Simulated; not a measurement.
# Al7C, r2SCAN: a self-consistent calculation at fixed positions

Program: an electronic-structure code (development build), plane waves with its own PAW datasets. The cell is a crystal's, with a point defect. It was generated, and needn't be a real material.

## Input

Lengths are in Å, energies in eV and positions fractional. Keys for the starting density, mixing and convergence are left out.

```yaml
crystal:
  lattice:
    - [0.013022, 3.986516, 3.977199]
    - [5.975953, -1.983183, 0.009457]
    - [3.99426, 3.997241, 0.002297]
  atoms:
    - { symbol: Al, position: [0.007709, 0.015208, 0.006393] }
    - { symbol: Al, position: [0.969234, 0.012373, 0.530254] }
    - { symbol: Al, position: [0.481325, 0.563071, 0.204614] }
    - { symbol: Al, position: [0.528011, 0.543702, 0.691851] }
    - { symbol: Al, position: [0.593827, 0.039201, 0.999105] }
    - { symbol: C, position: [0.483822, 0.006095, 0.492641] }
    - { symbol: Al, position: [0.026606, 0.524132, 0.254885] }
    - { symbol: Al, position: [0.933335, 0.46823, 0.823651] }
kpoints:
  mp_grid: { grid: [5, 4, 5], shift: [0.0, 0.5, 0.5] }
magnetization:
  spin_polarized: false
scf:
  occupations: { method: gaussian, width: 0.0181 }
  lower_state_search: "off"
hamiltonian:
  pseudopotentials: { kind: paw }
  xc: r2scan
basis:
  ecutwfc: 500
```

## Result

- Free energy: -4028.2964 eV per cell, -503.5371 eV per atom (its zero depends on the PAW datasets)
- Energy extrapolated to zero smearing: -4028.2961 eV per cell
- Valence electrons: 25
- k-points at the start of the run: 50
- Spin: not polarised

Electrons near each atom are the smooth valence density's integral over a sphere (radii in Å: Al 1.40, C 1.06). The spheres may overlap, only waves up to 11 Å⁻¹ are summed, and the values aren't ionic charges.

| Atom | Electrons |
|---|---|
| Al 1 | 2.18 |
| Al 2 | 2.12 |
| Al 3 | 2.34 |
| Al 4 | 2.11 |
| Al 5 | 2.42 |
| C 6 | 3.22 |
| Al 7 | 2.14 |
| Al 8 | 2.17 |

Long-wave Fourier components of the smooth valence density, as its integral over the cell times exp(-iG·r), in electrons:

| h k l | d, Å | Re | Im |
|---|---|---|---|
| 1 0 1 | 4.814 | 1.24 | 1.18 |
| 0 1 1 | 4.810 | -1.40 | -0.14 |
| 0 1 0 | 4.602 | 1.84 | 0.17 |
| 1 -1 0 | 4.590 | -1.80 | 1.21 |
| 1 0 0 | 3.980 | -1.69 | 0.97 |
| 1 1 1 | 3.662 | 2.75 | 0.87 |
| 0 0 1 | 3.660 | -1.42 | -0.10 |
| 1 -1 1 | 3.070 | 1.93 | 0.76 |
| 0 2 1 | 3.068 | -2.23 | -0.03 |
| 1 1 2 | 2.825 | -1.76 | -0.69 |
| 1 -2 0 | 2.814 | -1.66 | -0.59 |
| 2 0 1 | 2.693 | -2.03 | -0.79 |
| 2 -1 1 | 2.692 | -1.87 | -1.07 |
| 1 -1 -1 | 2.691 | 1.56 | 0.28 |

This state isn't known to be the ground state.
